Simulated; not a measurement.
# Au8Sn4Rb2, r2SCAN: a self-consistent calculation at fixed positions

Program: an electronic-structure code (development build), plane waves with its own PAW datasets. The cell is a known structure type with other elements put in, at an estimated volume. It was generated, and needn't be a real material.

## Input

Lengths are in Å, energies in eV and positions fractional. Keys for the starting density, mixing and convergence are left out.

```yaml
crystal:
  lattice:
    - [-4.38096, 4.38096, 4.102628]
    - [4.38096, -4.38096, 4.102628]
    - [4.38096, 4.38096, -4.102628]
  atoms:
    - { symbol: Au, position: [0.98644, 0.48644, 0.80394] }
    - { symbol: Au, position: [0.48644, 0.6825, 0.5] }
    - { symbol: Au, position: [0.6825, 0.1825, 0.19606] }
    - { symbol: Au, position: [0.1825, 0.98644, 0.5] }
    - { symbol: Au, position: [0.51356, 0.3175, 0.5] }
    - { symbol: Au, position: [0.01356, 0.51356, 0.19606] }
    - { symbol: Au, position: [0.8175, 0.01356, 0.5] }
    - { symbol: Au, position: [0.3175, 0.8175, 0.80394] }
    - { symbol: Sn, position: [0.641, 0.141, 0.782] }
    - { symbol: Sn, position: [0.141, 0.359, 0.5] }
    - { symbol: Sn, position: [0.359, 0.859, 0.218] }
    - { symbol: Sn, position: [0.859, 0.641, 0.5] }
    - { symbol: Rb, position: [0.25, 0.25, 0.0] }
    - { symbol: Rb, position: [0.75, 0.75, 0.0] }
kpoints:
  mp_grid: { grid: [3, 3, 3], shift: [0.0, 0.0, 0.0] }
magnetization:
  spin_polarized: false
scf:
  occupations: { method: fermi_dirac }
  lower_state_search: "off"
hamiltonian:
  pseudopotentials: { kind: paw }
  xc: r2scan
basis:
  ecutwfc: 500
```

## Result

- Free energy: -136021.2653 eV per cell, -9715.8047 eV per atom (its zero depends on the PAW datasets)
- Energy extrapolated to zero smearing: -136021.1878 eV per cell
- Valence electrons: 226
- k-points at the start of the run: 6
- Spin: not polarised

Electrons near each atom are the smooth valence density's integral over a sphere (radii in Å: Au 1.40, Sn 1.40, Rb 1.40). The spheres may overlap, only waves up to 11 Å⁻¹ are summed, and the values aren't ionic charges.

| Atom | Electrons |
|---|---|
| Au 1 | 17.95 |
| Au 2 | 17.95 |
| Au 3 | 17.95 |
| Au 4 | 17.95 |
| Au 5 | 17.95 |
| Au 6 | 17.95 |
| Au 7 | 17.95 |
| Au 8 | 17.95 |
| Sn 9 | 12.28 |
| Sn 10 | 12.28 |
| Sn 11 | 12.28 |
| Sn 12 | 12.28 |
| Rb 13 | 7.52 |
| Rb 14 | 7.52 |

Long-wave Fourier components of the smooth valence density, as its integral over the cell times exp(-iG·r), in electrons:

| h k l | d, Å | Re | Im |
|---|---|---|---|
| 0 0 1 | 6.196 | -49.8 | 0.00 |
| 1 -1 0 | 6.196 | -49.8 | 0.00 |
| 1 -1 1 | 4.381 | -36.5 | 0.00 |
| 1 -1 -1 | 4.381 | -36.5 | 0.00 |
| 1 1 -1 | 4.103 | -27.8 | 0.00 |
| 0 1 1 | 3.536 | -13.5 | 0.00 |
| 0 1 -2 | 3.536 | 13.5 | 0.00 |
| 1 0 1 | 3.536 | 13.5 | 0.00 |
| 1 0 -2 | 3.536 | -13.5 | 0.00 |
| 1 -2 0 | 3.536 | 13.5 | 0.00 |
| 1 -2 1 | 3.536 | -13.5 | 0.00 |
| 2 -1 0 | 3.536 | -13.5 | 0.00 |
| 2 -1 -1 | 3.536 | 13.5 | 0.00 |
| 0 2 -1 | 3.421 | -7.28 | 0.00 |

This state isn't known to be the ground state.
